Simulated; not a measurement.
# Ga2Na2P4Ba4, PBE: a self-consistent calculation at fixed positions

Program: an electronic-structure code (development build), plane waves with its own PAW datasets. The cell is a known structure type with other elements put in, then strained and with its atoms displaced. It was generated, and needn't be a real material.

## Input

Lengths are in Å, energies in eV and positions fractional. Keys for the starting density, mixing and convergence are left out.

```yaml
crystal:
  lattice:
    - [0.13829, -0.080505, 6.310801]
    - [6.871522, -0.189492, 0.14287]
    - [3.159015, 7.204846, -3.175085]
  atoms:
    - { symbol: Ga, position: [0.778157, 0.48542, 0.994369] }
    - { symbol: Ga, position: [0.225757, 0.535937, 0.010931] }
    - { symbol: Na, position: [0.312785, 0.990663, 0.026932] }
    - { symbol: Na, position: [0.762629, 0.949655, 0.994063] }
    - { symbol: P, position: [0.63662, 0.549149, 0.255112] }
    - { symbol: P, position: [0.387228, 0.348759, 0.853978] }
    - { symbol: P, position: [0.889863, 0.775209, 0.820799] }
    - { symbol: P, position: [0.089942, 0.171502, 0.220839] }
    - { symbol: Ba, position: [0.84642, 0.342733, 0.659314] }
    - { symbol: Ba, position: [0.211177, 0.569606, 0.353208] }
    - { symbol: Ba, position: [0.602813, 0.117014, 0.31994] }
    - { symbol: Ba, position: [0.335221, 0.937818, 0.613494] }
kpoints:
  mp_grid: { grid: [3, 3, 3], shift: [0.0, 0.0, 0.0] }
magnetization:
  spin_polarized: false
scf:
  occupations: { method: methfessel_paxton, width: 0.0154 }
  lower_state_search: "off"
hamiltonian:
  pseudopotentials: { kind: paw }
  xc: pbe
basis:
  ecutwfc: 420
```

## Result

- Free energy: -37363.7416 eV per cell, -3113.6451 eV per atom (its zero depends on the PAW datasets)
- Energy extrapolated to zero smearing: -37363.7416 eV per cell
- Valence electrons: 104
- k-points at the start of the run: 14
- Spin: not polarised

Electrons near each atom are the smooth valence density's integral over a sphere (radii in Å: Ga 1.40, Na 1.40, P 1.39, Ba 1.40). The spheres may overlap, only waves up to 11 Å⁻¹ are summed, and the values aren't ionic charges.

| Atom | Electrons |
|---|---|
| Ga 1 | 12.05 |
| Ga 2 | 12.16 |
| Na 3 | 8.45 |
| Na 4 | 8.43 |
| P 5 | 4.45 |
| P 6 | 4.39 |
| P 7 | 4.59 |
| P 8 | 4.47 |
| Ba 9 | 7.44 |
| Ba 10 | 7.44 |
| Ba 11 | 7.51 |
| Ba 12 | 7.45 |

Long-wave Fourier components of the smooth valence density, as its integral over the cell times exp(-iG·r), in electrons:

| h k l | d, Å | Re | Im |
|---|---|---|---|
| 0 0 1 | 7.249 | 27.0 | -4.54 |
| 0 1 0 | 6.337 | -9.42 | -2.52 |
| 0 1 1 | 6.072 | -10.9 | 6.35 |
| 1 0 -1 | 5.833 | 8.18 | -1.51 |
| 1 0 0 | 5.733 | -1.55 | -1.55 |
| 1 1 0 | 4.741 | -4.06 | 0.35 |
| 1 -1 -1 | 4.548 | 0.33 | -1.24 |
| 1 1 -1 | 4.074 | -11.5 | 5.11 |
| 0 1 -1 | 4.058 | -6.23 | 3.55 |
| 1 -1 0 | 3.888 | -14.1 | -2.35 |
| 1 0 -2 | 3.880 | 4.05 | -0.92 |
| 1 1 1 | 3.870 | -0.35 | 2.86 |
| 0 1 2 | 3.852 | -5.77 | 1.20 |
| 1 -1 -2 | 3.819 | -3.72 | -6.49 |

This state isn't known to be the ground state.
